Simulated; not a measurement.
# Cr4O6, r2SCAN +U: a self-consistent calculation at fixed positions

Program: an electronic-structure code (development build), plane waves with its own PAW datasets. The cell is strained, with displaced atoms. It was generated, and needn't be a real material.

## Input

Lengths are in Å, energies in eV and positions fractional. Keys for the starting density, mixing and convergence are left out.

```yaml
crystal:
  lattice:
    - [5.35565277, 0.05842376, 0.01656742]
    - [3.1197302, 4.50066633, 0.05280779]
    - [3.10195431, 1.70213842, 4.12745384]
  atoms:
    - { symbol: Cr, position: [0.09531802, 0.11128327, 0.09189405], spin: 3.0 }
    - { symbol: Cr, position: [0.38224885, 0.40571463, 0.42147968], spin: 3.0 }
    - { symbol: Cr, position: [0.89269453, 0.88086675, 0.92446058], spin: 3.0 }
    - { symbol: Cr, position: [0.58008609, 0.58268103, 0.59646814], spin: 3.0 }
    - { symbol: O, position: [0.73911544, 0.78057986, 0.24232381] }
    - { symbol: O, position: [0.23987649, 0.69469937, 0.79616585] }
    - { symbol: O, position: [0.79054512, 0.26327015, 0.70056667] }
    - { symbol: O, position: [0.276158, 0.20489919, 0.7586338] }
    - { symbol: O, position: [0.73870215, 0.29535975, 0.21732103] }
    - { symbol: O, position: [0.20603252, 0.75284133, 0.28362309] }
kpoints:
  mp_grid: { grid: [5, 5, 5], shift: [0.0, 0.0, 0.0] }
magnetization:
  spin_polarized: true
scf:
  occupations: { method: fermi_dirac }
hamiltonian:
  pseudopotentials: { kind: paw }
  xc: r2scan
  hubbard:
    projectors: all-electron-ortho-atomic
    sites: [{ species: Cr, l: d, u_eff: 4.77 }]
basis:
  ecutwfc: 500
```

## Result

- Free energy: -16894.5285 eV per cell, -1689.4528 eV per atom (its zero depends on the PAW datasets)
- Energy extrapolated to zero smearing: -16894.5280 eV per cell
- Valence electrons: 92
- k-points at the start of the run: 63
- Spin: collinear
- Total spin moment of the cell: about 0.0 μB

Electrons near each atom are the smooth valence density's integral over a sphere (radii in Å: Cr 1.40, O 0.95). The spheres may overlap, only waves up to 11 Å⁻¹ are summed, and the values aren't ionic charges. The spin moments are the program's own, from other spheres that don't overlap.

| Atom | Electrons | Spin moment, μB |
|---|---|---|
| Cr 1 | 18.94 | 1.30 |
| Cr 2 | 18.92 | -1.31 |
| Cr 3 | 19.01 | -1.19 |
| Cr 4 | 19.12 | 1.25 |
| O 5 | 7.01 | 0.01 |
| O 6 | 6.68 | 0.00 |
| O 7 | 6.57 | 0.00 |
| O 8 | 6.93 | 0.00 |
| O 9 | 6.49 | 0.00 |
| O 10 | 6.56 | 0.00 |

Long-wave Fourier components of the smooth valence density, as its integral over the cell times exp(-iG·r), in electrons:

| h k l | d, Å | Re | Im |
|---|---|---|---|
| 1 1 1 | 4.603 | -3.11 | 0.22 |
| 0 1 0 | 4.123 | -3.35 | -0.23 |
| 0 0 1 | 4.101 | 0.64 | -0.15 |
| 1 0 0 | 4.081 | 1.38 | -1.34 |
| 0 1 1 | 3.706 | 25.7 | 0.18 |
| 1 1 0 | 3.631 | 21.5 | 2.06 |
| 1 0 1 | 3.607 | 25.9 | -0.48 |
| 1 2 1 | 2.720 | -33.9 | -3.45 |
| 1 1 2 | 2.697 | -32.3 | -0.62 |
| 2 1 1 | 2.656 | -33.8 | -1.94 |
| 1 -1 0 | 2.486 | 25.2 | 0.13 |
| 1 0 -1 | 2.483 | 23.9 | 3.55 |
| 0 1 -1 | 2.471 | 24.1 | 3.60 |
| 1 2 2 | 2.357 | 0.61 | 1.49 |

This state isn't known to be the ground state.
